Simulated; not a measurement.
# Ga2Eu2I6, PBE: a self-consistent calculation at fixed positions

Program: an electronic-structure code (development build), plane waves with its own PAW datasets. The cell is a known structure type with other elements put in, at an estimated volume. It was generated, and needn't be a real material.

## Input

Lengths are in Å, energies in eV and positions fractional. Keys for the starting density, mixing and convergence are left out.

```yaml
crystal:
  lattice:
    - [3.33166919, 3.91893686, 5.83187364]
    - [3.33166919, -3.91893686, 5.83187364]
    - [8.62146341, 0.0, 0.0]
  atoms:
    - { symbol: Ga, position: [0.0, 0.0, 0.0] }
    - { symbol: Ga, position: [0.5, 0.5, 0.5] }
    - { symbol: Eu, position: [0.7328, 0.7328, 0.7643], spin: 0.06 }
    - { symbol: Eu, position: [0.2672, 0.2672, 0.2357], spin: 4.0 }
    - { symbol: I, position: [0.27012, 0.80132, 0.18228] }
    - { symbol: I, position: [0.19868, 0.72988, 0.81772] }
    - { symbol: I, position: [0.72988, 0.19868, 0.81772] }
    - { symbol: I, position: [0.80132, 0.27012, 0.18228] }
    - { symbol: I, position: [0.71716, 0.71716, 0.35074] }
    - { symbol: I, position: [0.28284, 0.28284, 0.64926] }
kpoints:
  mp_grid: { grid: [3, 3, 3], shift: [0.0, 0.0, 0.5] }
magnetization:
  spin_polarized: true
scf:
  occupations: { method: fermi_dirac }
  lower_state_search: "off"
hamiltonian:
  pseudopotentials: { kind: paw }
  xc: pbe
basis:
  ecutwfc: 420
```

## Result

- Free energy: -70181.3689 eV per cell, -7018.1369 eV per atom (its zero depends on the PAW datasets)
- Valence electrons: 162
- Spin: collinear
- Total spin moment of the cell: about 0.0 μB

Electrons near each atom are the smooth valence density's integral over a sphere (radii in Å: Ga 1.40, Eu 1.40, I 1.40). The spheres may overlap, only waves up to 11 Å⁻¹ are summed, and the values aren't ionic charges. The spin moments are the program's own, from other spheres that don't overlap.

| Atom | Electrons | Spin moment, μB |
|---|---|---|
| Ga 1 | 12.14 | 0.00 |
| Ga 2 | 11.97 | 0.00 |
| Eu 3 | 14.67 | -7.02 |
| Eu 4 | 14.67 | 7.02 |
| I 5 | 15.14 | 0.00 |
| I 6 | 15.14 | 0.00 |
| I 7 | 15.14 | 0.00 |
| I 8 | 15.14 | 0.00 |
| I 9 | 15.13 | 0.00 |
| I 10 | 15.13 | 0.00 |

Long-wave Fourier components of the smooth valence density, as its integral over the cell times exp(-iG·r), in electrons:

| h k l | d, Å | Re | Im |
|---|---|---|---|
| 0 0 1 | 7.486 | 9.94 | 0.00 |
| 0 1 0 | 6.505 | -3.58 | 0.00 |
| 1 0 0 | 6.505 | -3.58 | 0.00 |
| 1 1 1 | 6.386 | 8.77 | 0.00 |
| 1 1 0 | 5.832 | 21.8 | 0.00 |
| 0 1 1 | 5.763 | 23.0 | 0.00 |
| 1 0 1 | 5.763 | 23.0 | 0.00 |
| 0 1 -1 | 4.351 | 31.2 | 0.00 |
| 1 0 -1 | 4.351 | 31.2 | 0.00 |
| 1 1 2 | 4.251 | 15.0 | 0.00 |
| 1 -1 0 | 3.919 | 20.3 | 0.00 |
| 1 2 1 | 3.887 | 17.5 | 0.00 |
| 2 1 1 | 3.887 | 17.5 | 0.00 |
| 1 1 -1 | 3.780 | 50.8 | 0.00 |

This state isn't known to be the ground state.
